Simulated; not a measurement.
# Sm2B2Pd6, PBE: a self-consistent calculation at fixed positions

Program: an electronic-structure code (development build), plane waves with its own PAW datasets. The cell is strained, with displaced atoms. It was generated, and needn't be a real material.

## Input

Lengths are in Å, energies in eV and positions fractional. Keys for the starting density, mixing and convergence are left out.

```yaml
crystal:
  lattice:
    - [8.402378, -0.385315, 0.152098]
    - [-0.192658, 4.240218, -0.028917]
    - [0.076049, -0.028917, 4.407284]
  atoms:
    - { symbol: Sm, position: [0.995182, 0.007149, 0.008926] }
    - { symbol: Sm, position: [0.513077, 0.032779, 0.985626] }
    - { symbol: B, position: [0.251066, 0.514867, 0.498126] }
    - { symbol: B, position: [0.749661, 0.484733, 0.504101] }
    - { symbol: Pd, position: [0.001089, 0.495864, 0.510194] }
    - { symbol: Pd, position: [0.508692, 0.481901, 0.497132] }
    - { symbol: Pd, position: [0.255402, 0.024853, 0.509086] }
    - { symbol: Pd, position: [0.763839, 0.970399, 0.487385] }
    - { symbol: Pd, position: [0.256149, 0.522213, 0.999126] }
    - { symbol: Pd, position: [0.748982, 0.494037, 0.989197] }
kpoints:
  mp_grid: { grid: [2, 4, 4], shift: [0.0, 0.5, 0.5] }
magnetization:
  spin_polarized: true
scf:
  occupations: { method: fermi_dirac }
hamiltonian:
  pseudopotentials: { kind: paw }
  xc: pbe
basis:
  ecutwfc: 420
```

## Result

- Free energy: -58642.7510 eV per cell, -5864.2751 eV per atom (its zero depends on the PAW datasets)
- Energy extrapolated to zero smearing: -58642.4531 eV per cell
- Valence electrons: 146
- k-points at the start of the run: 16
- Spin: collinear
- Total spin moment of the cell: about -0.1 μB

Electrons near each atom are the smooth valence density's integral over a sphere (radii in Å: Sm 1.40, B 1.15, Pd 1.40). The spheres may overlap, only waves up to 11 Å⁻¹ are summed, and the values aren't ionic charges. The spin moments are the program's own, from other spheres that don't overlap.

| Atom | Electrons | Spin moment, μB |
|---|---|---|
| Sm 1 | 13.83 | -5.45 |
| Sm 2 | 13.85 | 5.41 |
| B 3 | 3.10 | 0.00 |
| B 4 | 3.23 | 0.00 |
| Pd 5 | 17.54 | 0.00 |
| Pd 6 | 17.57 | -0.01 |
| Pd 7 | 17.50 | 0.00 |
| Pd 8 | 17.57 | 0.00 |
| Pd 9 | 17.42 | 0.00 |
| Pd 10 | 17.53 | -0.01 |

Long-wave Fourier components of the smooth valence density, as its integral over the cell times exp(-iG·r), in electrons:

| h k l | d, Å | Re | Im |
|---|---|---|---|
| 1 0 0 | 8.373 | 0.17 | 2.39 |
| 0 0 1 | 4.405 | -9.99 | 1.85 |
| 0 1 0 | 4.227 | -10.3 | -2.98 |
| 2 0 0 | 4.186 | -9.84 | 1.45 |
| 1 0 1 | 3.955 | -0.37 | 0.00 |
| 1 -1 0 | 3.919 | 3.12 | -2.87 |
| 1 0 -1 | 3.844 | -2.15 | 1.14 |
| 1 1 0 | 3.643 | -0.13 | 3.28 |
| 2 -1 0 | 3.119 | -2.00 | 8.10 |
| 2 0 1 | 3.088 | -3.13 | -1.35 |
| 0 1 -1 | 3.067 | -3.41 | 1.71 |
| 0 1 1 | 3.033 | -2.57 | -1.10 |
| 2 0 -1 | 2.984 | -3.78 | -1.70 |
| 1 -1 1 | 2.967 | -3.21 | -0.91 |

This state isn't known to be the ground state. An open f shell has many self-consistent states, and a run often ends in a higher one.
